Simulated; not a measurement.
# Ba2Y2Ag2Te6, a composed functional: a self-consistent calculation at fixed positions

Program: an electronic-structure code (development build), plane waves with its own PAW datasets. The cell is disordered. It was generated, and needn't be a real material.

## Input

Lengths are in Å, energies in eV and positions fractional. Keys for the starting density, mixing and convergence are left out.

```yaml
crystal:
  lattice:
    - [7.720122, -0.659557, -0.33059]
    - [-0.845688, 7.010101, -0.599679]
    - [0.065244, -0.248145, 7.531986]
  atoms:
    - { symbol: Ba, position: [0.255917, 0.716464, 0.305469] }
    - { symbol: Ba, position: [0.40252, 0.272882, 0.933888] }
    - { symbol: "Y", position: [0.0291, 0.905395, 0.701842] }
    - { symbol: "Y", position: [0.716441, 0.484265, 0.520003] }
    - { symbol: Ag, position: [0.129354, 0.469683, 0.666626] }
    - { symbol: Ag, position: [0.523658, 0.769922, 0.942159] }
    - { symbol: Te, position: [0.030286, 0.253854, 0.16989] }
    - { symbol: Te, position: [0.614787, 0.924483, 0.590321] }
    - { symbol: Te, position: [0.824669, 0.250073, 0.838347] }
    - { symbol: Te, position: [0.342463, 0.210953, 0.373495] }
    - { symbol: Te, position: [0.815564, 0.613744, 0.127665] }
    - { symbol: Te, position: [0.659931, 0.098425, 0.226152] }
kpoints:
  mp_grid: { grid: [3, 3, 3], shift: [0.0, 0.0, 0.0] }
magnetization:
  spin_polarized: false
scf:
  occupations: { method: gaussian, width: 0.1958 }
  lower_state_search: "off"
hamiltonian:
  pseudopotentials: { kind: paw }
  xc:
    exchange: { pbe: { weight: 1.0, kappa: 1.112, mu: 0.2647 } }
    correlation: pbesol
basis:
  ecutwfc: 420
```

## Result

- Free energy: -77300.9797 eV per cell, -6441.7483 eV per atom (its zero depends on the PAW datasets)
- Energy extrapolated to zero smearing: -77300.9016 eV per cell
- Valence electrons: 176
- k-points at the start of the run: 14
- Spin: not polarised

Electrons near each atom are the smooth valence density's integral over a sphere (radii in Å: Ba 1.40, Y 1.40, Ag 1.40, Te 1.40). The spheres may overlap, only waves up to 11 Å⁻¹ are summed, and the values aren't ionic charges.

| Atom | Electrons |
|---|---|
| Ba 1 | 7.39 |
| Ba 2 | 7.41 |
| Y 3 | 8.74 |
| Y 4 | 8.74 |
| Ag 5 | 17.96 |
| Ag 6 | 17.95 |
| Te 7 | 14.17 |
| Te 8 | 14.12 |
| Te 9 | 14.16 |
| Te 10 | 14.17 |
| Te 11 | 14.09 |
| Te 12 | 14.16 |

Long-wave Fourier components of the smooth valence density, as its integral over the cell times exp(-iG·r), in electrons:

| h k l | d, Å | Re | Im |
|---|---|---|---|
| 1 0 0 | 7.588 | -5.01 | 17.7 |
| 0 0 1 | 7.472 | 4.70 | -0.33 |
| 0 1 0 | 6.888 | -2.76 | -16.4 |
| 1 -1 0 | 5.715 | -17.8 | 27.5 |
| 1 0 -1 | 5.480 | -1.31 | 8.75 |
| 0 1 -1 | 5.419 | 10.8 | 9.42 |
| 1 0 1 | 5.180 | -0.87 | 21.1 |
| 0 1 1 | 4.771 | -14.3 | -2.43 |
| 1 -1 1 | 4.684 | -17.1 | 4.66 |
| 1 1 0 | 4.649 | -31.1 | -7.25 |
| 1 -1 -1 | 4.407 | 20.5 | 16.5 |
| 1 1 -1 | 4.179 | 10.6 | -32.0 |
| 2 0 0 | 3.794 | -1.52 | -16.7 |
| 1 1 1 | 3.750 | 7.17 | -14.9 |

This state isn't known to be the ground state.
